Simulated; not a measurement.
# Sr4ZnMnO6Cl2, r2SCAN: a self-consistent calculation at fixed positions

Program: an electronic-structure code (development build), plane waves with its own PAW datasets. The cell is a crystal's, with a point defect. It was generated, and needn't be a real material.

## Input

Lengths are in Å, energies in eV and positions fractional. Keys for the starting density, mixing and convergence are left out.

```yaml
crystal:
  lattice:
    - [3.77012, -0.054991, -0.022035]
    - [-0.054991, 3.709838, 0.035797]
    - [-0.084652, 0.137525, 14.962127]
  atoms:
    - { symbol: Sr, position: [0.257985, 0.250774, 0.089972] }
    - { symbol: Sr, position: [0.745435, 0.756156, 0.905753] }
    - { symbol: Sr, position: [0.238589, 0.228875, 0.340268] }
    - { symbol: Sr, position: [0.761261, 0.732627, 0.654356] }
    - { symbol: Zn, position: [0.743981, 0.760675, 0.210508] }
    - { symbol: Mn, position: [0.251463, 0.265374, 0.789777], spin: 4.5 }
    - { symbol: O, position: [0.7554, 0.253813, 0.230998] }
    - { symbol: O, position: [0.246244, 0.735681, 0.230724] }
    - { symbol: O, position: [0.248399, 0.774332, 0.765543] }
    - { symbol: O, position: [0.740822, 0.244804, 0.770841] }
    - { symbol: O, position: [0.750125, 0.75395, 0.076014] }
    - { symbol: O, position: [0.247469, 0.253051, 0.923223] }
    - { symbol: Cl, position: [0.737379, 0.748686, 0.421011] }
    - { symbol: Cl, position: [0.244349, 0.262412, 0.576813] }
kpoints:
  mp_grid: { grid: [5, 5, 2], shift: [0.0, 0.0, 0.0] }
magnetization:
  spin_polarized: true
scf:
  occupations: { method: fermi_dirac, width: 0.0979 }
hamiltonian:
  pseudopotentials: { kind: paw }
  xc: r2scan
total_charge: 2
basis:
  ecutwfc: 500
```

## Result

- Free energy: -27064.7143 eV per cell, -1933.1939 eV per atom (its zero depends on the PAW datasets)
- Energy extrapolated to zero smearing: -27064.6515 eV per cell
- Valence electrons: 115
- k-points at the start of the run: 26
- Spin: collinear
- Total spin moment of the cell: about 4.6 μB

Electrons near each atom are the smooth valence density's integral over a sphere (radii in Å: Sr 1.40, Zn 1.40, Mn 1.40, O 0.95, Cl 1.28). The spheres may overlap, only waves up to 11 Å⁻¹ are summed, and the values aren't ionic charges. The spin moments are the program's own, from other spheres that don't overlap.

| Atom | Electrons | Spin moment, μB |
|---|---|---|
| Sr 1 | 8.03 | -0.01 |
| Sr 2 | 8.03 | 0.01 |
| Sr 3 | 8.10 | 0.00 |
| Sr 4 | 8.09 | 0.00 |
| Zn 5 | 12.38 | 0.15 |
| Mn 6 | 15.24 | 2.57 |
| O 7 | 5.65 | 0.39 |
| O 8 | 5.64 | 0.39 |
| O 9 | 5.73 | 0.04 |
| O 10 | 5.73 | 0.04 |
| O 11 | 5.57 | 0.40 |
| O 12 | 5.59 | -0.05 |
| Cl 13 | 6.19 | 0.11 |
| Cl 14 | 6.21 | 0.00 |

Long-wave Fourier components of the smooth valence density, as its integral over the cell times exp(-iG·r), in electrons:

| h k l | d, Å | Re | Im |
|---|---|---|---|
| 0 0 1 | 14.959 | 13.2 | 2.79 |
| 0 0 2 | 7.480 | -30.4 | 1.28 |
| 0 0 3 | 4.987 | -11.0 | -1.27 |
| 1 0 0 | 3.769 | -0.15 | -2.16 |
| 0 0 4 | 3.740 | 6.11 | -2.82 |
| 0 1 0 | 3.708 | -0.13 | -2.14 |
| 1 0 -1 | 3.664 | -13.4 | -0.61 |
| 1 0 1 | 3.645 | 12.0 | -0.53 |
| 0 1 1 | 3.615 | 13.1 | -2.34 |
| 0 1 -1 | 3.584 | -12.3 | 0.48 |
| 1 0 -2 | 3.381 | -10.4 | 2.09 |
| 1 0 2 | 3.351 | 10.0 | 1.56 |
| 0 1 2 | 3.347 | 10.6 | 2.68 |
| 0 1 -2 | 3.298 | -10.9 | 0.73 |

This state isn't known to be the ground state.
